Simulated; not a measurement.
# Cs3GeF6, PBE with spin-orbit coupling: a self-consistent calculation at fixed positions

Program: an electronic-structure code (development build), plane waves with its own PAW datasets. The cell is a known structure type with other elements put in, at an estimated volume. It was generated, and needn't be a real material.

## Input

Lengths are in Å, energies in eV and positions fractional. Keys for the starting density, mixing and convergence are left out.

```yaml
crystal:
  lattice:
    - [0.0, 4.713142, 4.713142]
    - [4.713142, 0.0, 4.713142]
    - [4.713142, 4.713142, 0.0]
  atoms:
    - { symbol: Cs, position: [0.75, 0.75, 0.75] }
    - { symbol: Cs, position: [0.25, 0.25, 0.25] }
    - { symbol: Cs, position: [0.0, 0.0, 0.0] }
    - { symbol: Ge, position: [0.5, 0.5, 0.5] }
    - { symbol: F, position: [0.2965, 0.7035, 0.7035] }
    - { symbol: F, position: [0.7035, 0.2965, 0.7035] }
    - { symbol: F, position: [0.7035, 0.2965, 0.2965] }
    - { symbol: F, position: [0.2965, 0.7035, 0.2965] }
    - { symbol: F, position: [0.7035, 0.7035, 0.2965] }
    - { symbol: F, position: [0.2965, 0.2965, 0.7035] }
kpoints:
  mp_grid: { grid: [4, 4, 4], shift: [0.0, 0.0, 0.0] }
magnetization:
  noncollinear: true
  spin_orbit: true
scf:
  occupations: { method: methfessel_paxton, width: 0.18 }
hamiltonian:
  pseudopotentials: { kind: paw_fr }
  xc: pbe
basis:
  ecutwfc: 420
```

## Result

- Free energy: -26178.3791 eV per cell, -2617.8379 eV per atom (its zero depends on the PAW datasets)
- Energy extrapolated to zero smearing: -26178.3738 eV per cell
- Valence electrons: 83
- k-points at the start of the run: 8
- Spin: spinor wavefunctions, with every site's spin moment under 0.01 μB

Electrons near each atom are the smooth valence density's integral over a sphere (radii in Å: Cs 1.40, Ge 1.40, F 0.96). The spheres may overlap, only waves up to 11 Å⁻¹ are summed, and the values aren't ionic charges.

| Atom | Electrons |
|---|---|
| Cs 1 | 6.69 |
| Cs 2 | 6.69 |
| Cs 3 | 6.77 |
| Ge 4 | 13.96 |
| F 5 | 6.71 |
| F 6 | 6.71 |
| F 7 | 6.71 |
| F 8 | 6.71 |
| F 9 | 6.71 |
| F 10 | 6.71 |

Long-wave Fourier components of the smooth valence density, as its integral over the cell times exp(-iG·r), in electrons:

| h k l | d, Å | Re | Im |
|---|---|---|---|
| 0 0 1 | 5.442 | -17.2 | 0.00 |
| 0 1 0 | 5.442 | -17.2 | 0.00 |
| 1 0 0 | 5.442 | -17.2 | 0.00 |
| 1 1 1 | 5.442 | -17.2 | 0.00 |
| 0 1 1 | 4.713 | 21.1 | 0.00 |
| 1 0 1 | 4.713 | 21.1 | 0.00 |
| 1 1 0 | 4.713 | 21.1 | 0.00 |
| 0 1 -1 | 3.333 | 13.1 | 0.00 |
| 1 0 -1 | 3.333 | 13.1 | 0.00 |
| 1 1 2 | 3.333 | 13.1 | 0.00 |
| 1 -1 0 | 3.333 | 13.1 | 0.00 |
| 1 2 1 | 3.333 | 13.1 | 0.00 |
| 2 1 1 | 3.333 | 13.1 | 0.00 |
| 0 1 2 | 2.842 | -4.45 | 0.00 |

A later search on this cell and these settings reached a state 1.5 meV per atom lower, so the state above isn't the ground state.
